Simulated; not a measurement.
# Fe2, PBE: a self-consistent calculation at fixed positions

Program: an electronic-structure code (development build), plane waves with its own PAW datasets. The system is an isolated atom, molecule or cluster in a periodic box.

## Input

Lengths are in Å, energies in eV and positions fractional. Keys for the starting density, mixing and convergence are left out.

```yaml
crystal:
  lattice:
    - [9.026637, 0.0, 0.0]
    - [0.0, 5.568753, 0.0]
    - [0.0, 0.0, 12.432138]
  atoms:
    - { symbol: Fe, position: [0.206952, 0.97918, 0.178608] }
    - { symbol: Fe, position: [0.370039, 0.960008, 0.933987] }
kpoints:
  mp_grid: { grid: [1, 1, 1], shift: [0.0, 0.0, 0.0] }
magnetization:
  spin_polarized: false
scf:
  occupations: { method: fermi_dirac }
  lower_state_search: "off"
hamiltonian:
  pseudopotentials: { kind: paw }
  xc: pbe
basis:
  ecutwfc: 420
```

## Result

- Free energy: -8947.7140 eV per cell, -4473.8570 eV per atom (its zero depends on the PAW datasets)
- Energy extrapolated to zero smearing: -8947.1375 eV per cell
- Valence electrons: 32
- k-points at the start of the run: 1
- Spin: not polarised

Electrons near each atom are the smooth valence density's integral over a sphere (radii in Å: Fe 1.40). The spheres may overlap, only waves up to 11 Å⁻¹ are summed, and the values aren't ionic charges.

| Atom | Electrons |
|---|---|
| Fe 1 | 14.77 |
| Fe 2 | 14.77 |

Long-wave Fourier components of the smooth valence density, as its integral over the cell times exp(-iG·r), in electrons:

| h k l | d, Å | Re | Im |
|---|---|---|---|
| 0 0 1 | 12.432 | 21.2 | -7.81 |
| 1 0 0 | 9.027 | -6.38 | -25.9 |
| 1 0 1 | 7.304 | -16.2 | -23.8 |
| 1 0 -1 | 7.304 | 0.98 | -8.72 |
| 0 0 2 | 6.216 | 0.96 | -0.82 |
| 0 1 0 | 5.569 | 27.7 | 5.36 |
| 1 0 2 | 5.120 | -11.9 | -8.51 |
| 1 0 -2 | 5.120 | -5.65 | 11.2 |
| 0 1 1 | 5.082 | 18.6 | -3.05 |
| 0 1 -1 | 5.082 | 18.0 | 10.9 |
| 1 1 0 | 4.739 | -1.24 | -24.5 |
| 1 -1 0 | 4.739 | -9.61 | -20.8 |
| 2 0 0 | 4.513 | -12.5 | 6.57 |
| 1 1 1 | 4.428 | -9.98 | -23.3 |

This state isn't known to be the ground state.
